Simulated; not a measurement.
# Hg2Ir2, a composed functional: a self-consistent calculation at fixed positions

Program: an electronic-structure code (development build), plane waves with its own PAW datasets. The cell is a known structure type with other elements put in, at an estimated volume. It was generated, and needn't be a real material.

## Input

Lengths are in Å, energies in eV and positions fractional. Keys for the starting density, mixing and convergence are left out.

```yaml
crystal:
  lattice:
    - [3.808061, 0.0, 0.0]
    - [-1.90403, 3.297878, 0.0]
    - [0.0, 0.0, 5.308206]
  atoms:
    - { symbol: Hg, position: [0.3333, 0.6667, 0.25] }
    - { symbol: Hg, position: [0.6666, 0.3333, 0.75] }
    - { symbol: Ir, position: [0.0, 0.0, 0.0] }
    - { symbol: Ir, position: [0.0, 0.0, 0.5] }
kpoints:
  mp_grid: { grid: [6, 6, 4], shift: [0.0, 0.0, 0.0] }
magnetization:
  spin_polarized: false
scf:
  occupations: { method: fermi_dirac }
  lower_state_search: "off"
hamiltonian:
  pseudopotentials: { kind: paw }
  xc: { exchange: r2scan, correlation: pbe }
basis:
  ecutwfc: 500
```

## Result

- Free energy: -51540.8925 eV per cell, -12885.2231 eV per atom (its zero depends on the PAW datasets)
- Energy extrapolated to zero smearing: -51540.8216 eV per cell
- Valence electrons: 74
- k-points at the start of the run: 39
- Spin: not polarised

Electrons near each atom are the smooth valence density's integral over a sphere (radii in Å: Hg 1.40, Ir 1.40). The spheres may overlap, only waves up to 11 Å⁻¹ are summed, and the values aren't ionic charges.

| Atom | Electrons |
|---|---|
| Hg 1 | 19.11 |
| Hg 2 | 19.11 |
| Ir 3 | 16.39 |
| Ir 4 | 16.39 |

Long-wave Fourier components of the smooth valence density, as its integral over the cell times exp(-iG·r), in electrons:

| h k l | d, Å | Re | Im |
|---|---|---|---|
| 0 1 0 | 3.298 | 8.35 | 0.00 |
| 1 -1 0 | 3.298 | 8.35 | 0.00 |
| 1 0 0 | 3.298 | 8.35 | 0.00 |
| 0 1 1 | 2.801 | 20.3 | 0.00 |
| 0 1 -1 | 2.801 | -20.3 | 0.00 |
| 1 0 1 | 2.801 | -20.3 | -0.01 |
| 1 0 -1 | 2.801 | 20.3 | 0.01 |
| 1 -1 1 | 2.801 | 20.3 | 0.01 |
| 1 -1 -1 | 2.801 | -20.3 | -0.01 |
| 0 0 2 | 2.654 | -4.75 | 0.00 |
| 0 1 2 | 2.068 | 20.3 | 0.00 |
| 0 1 -2 | 2.068 | 20.3 | 0.00 |
| 1 0 2 | 2.068 | 20.3 | 0.00 |
| 1 0 -2 | 2.068 | 20.3 | 0.00 |

This state isn't known to be the ground state.
